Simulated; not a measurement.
# Cm2Si4, PBE: a self-consistent calculation at fixed positions

Program: an electronic-structure code (development build), plane waves with its own PAW datasets. The cell matches entry 1536282 of the Crystallography Open Database, at 0.973 times its volume per atom.

## Input

Lengths are in Å, energies in eV and positions fractional. Keys for the starting density, mixing and convergence are left out.

```yaml
crystal:
  lattice:
    - [-1.96362693, 1.96362693, 6.79812301]
    - [1.96362693, -1.96362693, 6.79812301]
    - [1.96362693, 1.96362693, -6.79812301]
  atoms:
    - { symbol: Cm, position: [0.0, 0.0, 0.0] }
    - { symbol: Cm, position: [0.75, 0.25, 0.5] }
    - { symbol: Si, position: [0.417, 0.417, 0.0] }
    - { symbol: Si, position: [0.167, 0.667, 0.5] }
    - { symbol: Si, position: [0.333, 0.833, 0.5] }
    - { symbol: Si, position: [0.583, 0.583, 0.0] }
kpoints:
  mp_grid: { grid: [5, 5, 6], shift: [0.5, 0.5, 0.0] }
magnetization:
  spin_polarized: true
scf:
  occupations: { method: cold, width: 0.1693 }
hamiltonian:
  pseudopotentials: { kind: paw }
  xc: pbe
basis:
  ecutwfc: 420
```

## Result

- Free energy: -34934.6410 eV per cell, -5822.4402 eV per atom (its zero depends on the PAW datasets)
- Energy extrapolated to zero smearing: -34934.6392 eV per cell
- Valence electrons: 52
- k-points at the start of the run: 48
- Spin: collinear
- Total spin moment of the cell: about 12.5 μB

Electrons near each atom are the smooth valence density's integral over a sphere (radii in Å: Cm 1.40, Si 1.40). The spheres may overlap, only waves up to 11 Å⁻¹ are summed, and the values aren't ionic charges. The spin moments are the program's own, from other spheres that don't overlap.

| Atom | Electrons | Spin moment, μB |
|---|---|---|
| Cm 1 | 15.56 | 6.33 |
| Cm 2 | 15.56 | 6.33 |
| Si 3 | 3.89 | -0.07 |
| Si 4 | 3.89 | -0.07 |
| Si 5 | 3.89 | -0.07 |
| Si 6 | 3.89 | -0.07 |

Long-wave Fourier components of the smooth valence density, as its integral over the cell times exp(-iG·r), in electrons:

| h k l | d, Å | Re | Im |
|---|---|---|---|
| 0 1 0 | 3.773 | 8.61 | -8.61 |
| 0 1 -1 | 3.773 | 8.61 | 8.61 |
| 1 0 0 | 3.773 | 8.61 | 8.61 |
| 1 0 -1 | 3.773 | 8.61 | -8.61 |
| 2 2 -2 | 3.399 | 18.6 | 0.00 |
| 1 2 -2 | 2.968 | 9.41 | -9.41 |
| 1 2 -1 | 2.968 | 9.41 | 9.41 |
| 2 1 -1 | 2.968 | 9.41 | -9.41 |
| 2 1 -2 | 2.968 | 9.41 | 9.41 |
| 0 2 -1 | 2.571 | 17.2 | 0.00 |
| 1 1 0 | 2.571 | 17.2 | 0.00 |
| 1 1 -2 | 2.571 | 17.2 | 0.00 |
| 2 0 -1 | 2.571 | 17.2 | 0.00 |
| 2 3 -2 | 2.236 | 6.99 | -6.99 |

This state isn't known to be the ground state. An open f shell has many self-consistent states, and a run often ends in a higher one.
